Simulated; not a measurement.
# Rb2Sb2, PBE: a self-consistent calculation at fixed positions

Program: an electronic-structure code (development build), plane waves with its own PAW datasets. The cell is a known structure type with other elements put in, then strained and with its atoms displaced. It was generated, and needn't be a real material.

## Input

Lengths are in Å, energies in eV and positions fractional. Keys for the starting density, mixing and convergence are left out.

```yaml
crystal:
  lattice:
    - [5.369484, -0.036956, 0.082822]
    - [-0.036956, 5.76654, -0.109671]
    - [0.079423, -0.105169, 5.408961]
  atoms:
    - { symbol: Rb, position: [0.972231, 0.429444, 0.42252] }
    - { symbol: Rb, position: [0.498613, 0.906188, 0.533132] }
    - { symbol: Sb, position: [0.05904, 0.989688, 0.019414] }
    - { symbol: Sb, position: [0.537468, 0.53585, 0.936576] }
kpoints:
  mp_grid: { grid: [4, 3, 4], shift: [0.0, 0.0, 0.5] }
magnetization:
  spin_polarized: false
scf:
  occupations: { method: fermi_dirac }
  lower_state_search: "off"
hamiltonian:
  pseudopotentials: { kind: paw }
  xc: pbe
basis:
  ecutwfc: 420
```

## Result

- Free energy: -19503.5327 eV per cell, -4875.8832 eV per atom (its zero depends on the PAW datasets)
- Energy extrapolated to zero smearing: -19503.4970 eV per cell
- Valence electrons: 48
- k-points at the start of the run: 24
- Spin: not polarised

Electrons near each atom are the smooth valence density's integral over a sphere (radii in Å: Rb 1.40, Sb 1.40). The spheres may overlap, only waves up to 11 Å⁻¹ are summed, and the values aren't ionic charges.

| Atom | Electrons |
|---|---|
| Rb 1 | 7.48 |
| Rb 2 | 7.50 |
| Sb 3 | 12.92 |
| Sb 4 | 12.94 |

Long-wave Fourier components of the smooth valence density, as its integral over the cell times exp(-iG·r), in electrons:

| h k l | d, Å | Re | Im |
|---|---|---|---|
| 0 1 0 | 5.763 | -0.20 | 4.60 |
| 0 0 1 | 5.404 | 11.3 | 1.55 |
| 1 0 0 | 5.367 | -0.63 | -0.51 |
| 0 1 -1 | 4.019 | 3.53 | 4.13 |
| 1 -1 0 | 3.952 | 10.7 | -0.19 |
| 1 1 0 | 3.904 | 10.9 | -14.3 |
| 0 1 1 | 3.869 | -1.66 | -0.12 |
| 1 0 1 | 3.866 | -0.09 | -11.1 |
| 1 0 -1 | 3.753 | 1.81 | 6.34 |
| 1 -1 1 | 3.266 | 24.4 | -3.69 |
| 1 1 -1 | 3.171 | 22.5 | -4.84 |
| 1 1 1 | 3.158 | 23.6 | 1.27 |
| 1 -1 -1 | 3.119 | 24.2 | -11.0 |
| 0 2 0 | 2.881 | 20.3 | 4.08 |

This state isn't known to be the ground state.
